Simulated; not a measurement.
# Hg6Th2, a composed functional: a self-consistent calculation at fixed positions

Program: an electronic-structure code (development build), plane waves with its own PAW datasets. The cell matches entry 1522657 of the Crystallography Open Database, at 1.015 times its volume per atom.

## Input

Lengths are in Å, energies in eV and positions fractional. Keys for the starting density, mixing and convergence are left out.

```yaml
crystal:
  lattice:
    - [6.74936851, 0.0, 0.0]
    - [-3.37468425, 5.84512799, 0.0]
    - [0.0, 0.0, 4.92635563]
  atoms:
    - { symbol: Hg, position: [0.833, 0.666, 0.25] }
    - { symbol: Hg, position: [0.167, 0.833, 0.75] }
    - { symbol: Hg, position: [0.334, 0.167, 0.25] }
    - { symbol: Hg, position: [0.167, 0.334, 0.75] }
    - { symbol: Hg, position: [0.833, 0.167, 0.25] }
    - { symbol: Hg, position: [0.666, 0.833, 0.75] }
    - { symbol: Th, position: [0.3333, 0.6667, 0.25] }
    - { symbol: Th, position: [0.6666, 0.3333, 0.75] }
kpoints:
  mp_grid: { grid: [3, 3, 4], shift: [0.0, 0.0, 0.5] }
magnetization:
  spin_polarized: false
scf:
  occupations: { method: gaussian, width: 0.1272 }
  lower_state_search: "off"
hamiltonian:
  pseudopotentials: { kind: paw }
  xc: { exchange: { pbe: 0.46, slater: 0.54 }, correlation: lda }
basis:
  ecutwfc: 420
```

## Result

- Free energy: -108375.1499 eV per cell, -13546.8937 eV per atom (its zero depends on the PAW datasets)
- Energy extrapolated to zero smearing: -108375.1195 eV per cell
- Valence electrons: 144
- k-points at the start of the run: 8
- Spin: not polarised

Electrons near each atom are the smooth valence density's integral over a sphere (radii in Å: Hg 1.40, Th 1.40). The spheres may overlap, only waves up to 11 Å⁻¹ are summed, and the values aren't ionic charges.

| Atom | Electrons |
|---|---|
| Hg 1 | 18.69 |
| Hg 2 | 18.69 |
| Hg 3 | 18.69 |
| Hg 4 | 18.69 |
| Hg 5 | 18.69 |
| Hg 6 | 18.69 |
| Th 7 | 8.52 |
| Th 8 | 8.52 |

Long-wave Fourier components of the smooth valence density, as its integral over the cell times exp(-iG·r), in electrons:

| h k l | d, Å | Re | Im |
|---|---|---|---|
| 0 1 0 | 5.845 | 8.61 | 0.00 |
| 1 0 0 | 5.845 | 8.60 | 0.00 |
| 1 -1 0 | 5.845 | 8.60 | 0.00 |
| 0 1 1 | 3.767 | -15.9 | 0.00 |
| 0 1 -1 | 3.767 | 15.9 | 0.00 |
| 1 0 1 | 3.767 | 15.9 | 0.00 |
| 1 0 -1 | 3.767 | -15.9 | 0.00 |
| 1 -1 1 | 3.767 | -15.9 | 0.00 |
| 1 -1 -1 | 3.767 | 15.9 | 0.00 |
| 1 1 0 | 3.375 | -18.1 | 0.00 |
| 1 -2 0 | 3.375 | -18.1 | 0.00 |
| 2 -1 0 | 3.375 | -18.1 | 0.01 |
| 0 2 0 | 2.923 | -40.2 | 0.00 |
| 2 0 0 | 2.923 | -40.2 | 0.00 |

This state isn't known to be the ground state.
